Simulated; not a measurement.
# PdSb2Ni2, PBE: a self-consistent calculation at fixed positions

Program: an electronic-structure code (development build), plane waves with its own PAW datasets. The cell is a known structure type with other elements put in, at an estimated volume. It was generated, and needn't be a real material.

## Input

Lengths are in Å, energies in eV and positions fractional. Keys for the starting density, mixing and convergence are left out.

```yaml
crystal:
  lattice:
    - [0.0, 4.192348, 0.0]
    - [4.192348, 0.0, 0.0]
    - [2.096174, 2.096174, -5.1246]
  atoms:
    - { symbol: Pd, position: [0.0, 0.0, 0.0] }
    - { symbol: Sb, position: [0.3828, 0.3828, 0.2344] }
    - { symbol: Sb, position: [0.6172, 0.6172, 0.7656] }
    - { symbol: Ni, position: [0.75, 0.25, 0.5] }
    - { symbol: Ni, position: [0.25, 0.75, 0.5] }
kpoints:
  mp_grid: { grid: [5, 5, 4], shift: [0.5, 0.5, 0.0] }
magnetization:
  spin_polarized: false
scf:
  occupations: { method: gaussian, width: 0.0666 }
  lower_state_search: "off"
hamiltonian:
  pseudopotentials: { kind: paw }
  xc: pbe
basis:
  ecutwfc: 420
```

## Result

- Free energy: -31619.8556 eV per cell, -6323.9711 eV per atom (its zero depends on the PAW datasets)
- Energy extrapolated to zero smearing: -31619.8523 eV per cell
- Valence electrons: 84
- k-points at the start of the run: 33
- Spin: not polarised

Electrons near each atom are the smooth valence density's integral over a sphere (radii in Å: Pd 1.40, Sb 1.40, Ni 1.38). The spheres may overlap, only waves up to 11 Å⁻¹ are summed, and the values aren't ionic charges.

| Atom | Electrons |
|---|---|
| Pd 1 | 16.97 |
| Sb 2 | 13.52 |
| Sb 3 | 13.52 |
| Ni 4 | 17.77 |
| Ni 5 | 17.77 |

Long-wave Fourier components of the smooth valence density, as its integral over the cell times exp(-iG·r), in electrons:

| h k l | d, Å | Re | Im |
|---|---|---|---|
| 0 0 1 | 5.125 | -14.7 | 0.00 |
| 0 1 0 | 3.880 | -1.95 | 0.00 |
| 0 1 1 | 3.880 | -1.95 | 0.00 |
| 1 0 0 | 3.880 | -1.95 | 0.00 |
| 1 0 1 | 3.880 | -1.95 | 0.00 |
| 1 1 1 | 2.964 | 2.01 | 0.00 |
| 1 -1 0 | 2.964 | 2.01 | 0.00 |
| 0 1 2 | 2.648 | 19.9 | 0.00 |
| 0 1 -1 | 2.648 | 19.9 | 0.00 |
| 1 0 2 | 2.648 | 19.9 | 0.00 |
| 1 0 -1 | 2.648 | 19.9 | 0.00 |
| 1 1 0 | 2.566 | 36.7 | 0.00 |
| 1 1 2 | 2.566 | 36.7 | 0.00 |
| 1 -1 1 | 2.566 | 36.7 | 0.00 |

This state isn't known to be the ground state.
